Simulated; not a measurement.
# YSi2Pt2, PBE: a self-consistent calculation at fixed positions

Program: an electronic-structure code (development build), plane waves with its own PAW datasets. The cell is strained, with displaced atoms. It was generated, and needn't be a real material.

## Input

Lengths are in Å, energies in eV and positions fractional. Keys for the starting density, mixing and convergence are left out.

```yaml
crystal:
  lattice:
    - [0.002727, 4.069727, 0.002329]
    - [4.061959, 0.002727, -0.00537]
    - [2.038676, 2.033481, -4.803141]
  atoms:
    - { symbol: "Y", position: [0.010953, 0.999986, 0.012498] }
    - { symbol: Si, position: [0.357541, 0.368464, 0.264914] }
    - { symbol: Si, position: [0.614945, 0.6287, 0.759073] }
    - { symbol: Pt, position: [0.759485, 0.251738, 0.504983] }
    - { symbol: Pt, position: [0.259321, 0.772688, 0.490101] }
kpoints:
  mp_grid: { grid: [5, 5, 4], shift: [0.5, 0.0, 0.5] }
magnetization:
  spin_polarized: false
scf:
  occupations: { method: fermi_dirac }
  lower_state_search: "off"
hamiltonian:
  pseudopotentials: { kind: paw }
  xc: pbe
basis:
  ecutwfc: 420
```

## Result

- Free energy: -30170.6958 eV per cell, -6034.1392 eV per atom (its zero depends on the PAW datasets)
- Energy extrapolated to zero smearing: -30170.6588 eV per cell
- Valence electrons: 55
- k-points at the start of the run: 50
- Spin: not polarised

Electrons near each atom are the smooth valence density's integral over a sphere (radii in Å: Y 1.40, Si 1.40, Pt 1.40). The spheres may overlap, only waves up to 11 Å⁻¹ are summed, and the values aren't ionic charges.

| Atom | Electrons |
|---|---|
| Y 1 | 8.95 |
| Si 2 | 4.38 |
| Si 3 | 4.07 |
| Pt 4 | 17.51 |
| Pt 5 | 17.52 |

Long-wave Fourier components of the smooth valence density, as its integral over the cell times exp(-iG·r), in electrons:

| h k l | d, Å | Re | Im |
|---|---|---|---|
| 0 0 1 | 4.802 | -21.3 | -1.09 |
| 1 0 0 | 3.749 | 4.11 | -0.68 |
| 1 0 1 | 3.746 | 2.73 | -0.95 |
| 0 1 1 | 3.745 | 3.49 | -0.32 |
| 0 1 0 | 3.737 | 5.83 | -0.15 |
| 1 1 1 | 2.877 | -13.9 | 1.86 |
| 1 -1 0 | 2.873 | -14.0 | -0.55 |
| 1 0 -1 | 2.517 | 5.81 | 0.12 |
| 0 1 2 | 2.517 | 4.39 | -0.74 |
| 1 0 2 | 2.515 | 6.55 | -1.03 |
| 0 1 -1 | 2.511 | 2.93 | 0.59 |
| 1 1 2 | 2.469 | 21.4 | -2.76 |
| 1 -1 -1 | 2.468 | 21.5 | 0.08 |
| 1 1 0 | 2.467 | 21.3 | -2.67 |

This state isn't known to be the ground state.
